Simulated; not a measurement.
# Ho2Se2, r2SCAN +U: a self-consistent calculation at fixed positions

Program: an electronic-structure code (development build), plane waves with its own PAW datasets. The cell matches entry 9008648 of the Crystallography Open Database, at 0.960 times its volume per atom.

## Input

Lengths are in Å, energies in eV and positions fractional. Keys for the starting density, mixing and convergence are left out.

```yaml
crystal:
  lattice:
    - [0.0, 2.80191949, 2.80191949]
    - [5.60383898, 0.0, 5.60383898]
    - [2.80191949, 2.80191949, 0.0]
  atoms:
    - { symbol: Ho, position: [0.0, 0.0, 0.0] }
    - { symbol: Ho, position: [0.0, 0.5, 0.0] }
    - { symbol: Se, position: [0.5, 0.25, 0.5] }
    - { symbol: Se, position: [0.5, 0.75, 0.5] }
kpoints:
  mp_grid: { grid: [6, 3, 6], shift: [0.0, 0.5, 0.0] }
magnetization:
  spin_polarized: true
scf:
  occupations: { method: fermi_dirac, width: 0.0132 }
hamiltonian:
  pseudopotentials: { kind: paw }
  xc: r2scan
  hubbard:
    projectors: all-electron-ortho-atomic
    sites: [{ species: Ho, l: f, u_eff: 7.17 }]
basis:
  ecutwfc: 500
```

## Result

- Free energy: -33627.4665 eV per cell, -8406.8666 eV per atom (its zero depends on the PAW datasets)
- Energy extrapolated to zero smearing: -33627.4657 eV per cell
- Valence electrons: 74
- k-points at the start of the run: 56 (the crystal's symmetry wasn't imposed)
- Spin: collinear
- Total spin moment of the cell: about 0.0 μB

Electrons near each atom are the smooth valence density's integral over a sphere (radii in Å: Ho 1.40, Se 1.40). The spheres may overlap, only waves up to 11 Å⁻¹ are summed, and the values aren't ionic charges. The spin moments are the program's own, from other spheres that don't overlap.

| Atom | Electrons | Spin moment, μB |
|---|---|---|
| Ho 1 | 18.89 | 4.10 |
| Ho 2 | 18.89 | -4.10 |
| Se 3 | 15.36 | 0.00 |
| Se 4 | 15.36 | 0.00 |

Long-wave Fourier components of the smooth valence density, as its integral over the cell times exp(-iG·r), in electrons:

| h k l | d, Å | Re | Im |
|---|---|---|---|
| 0 0 1 | 3.235 | 5.23 | 0.00 |
| 0 2 0 | 3.235 | 5.20 | 0.00 |
| 1 0 0 | 3.235 | 5.23 | 0.00 |
| 1 2 1 | 3.235 | 5.23 | 0.00 |
| 0 2 1 | 2.802 | 46.3 | 0.00 |
| 1 0 1 | 2.802 | 46.3 | 0.00 |
| 1 2 0 | 2.802 | 46.3 | 0.00 |
| 1 4 1 | 1.981 | 33.6 | 0.00 |
| 2 2 1 | 1.981 | 33.7 | 0.00 |
| 0 2 -1 | 1.981 | 33.6 | 0.00 |
| 1 0 -1 | 1.981 | 33.7 | 0.00 |
| 1 2 2 | 1.981 | 33.7 | 0.00 |
| 1 -2 0 | 1.981 | 33.6 | 0.00 |
| 0 2 2 | 1.690 | 1.77 | 0.00 |

A later search on this cell and these settings reached a lower state, so the state above isn't the ground state. An open f shell has many self-consistent states, and a run often ends in a higher one.
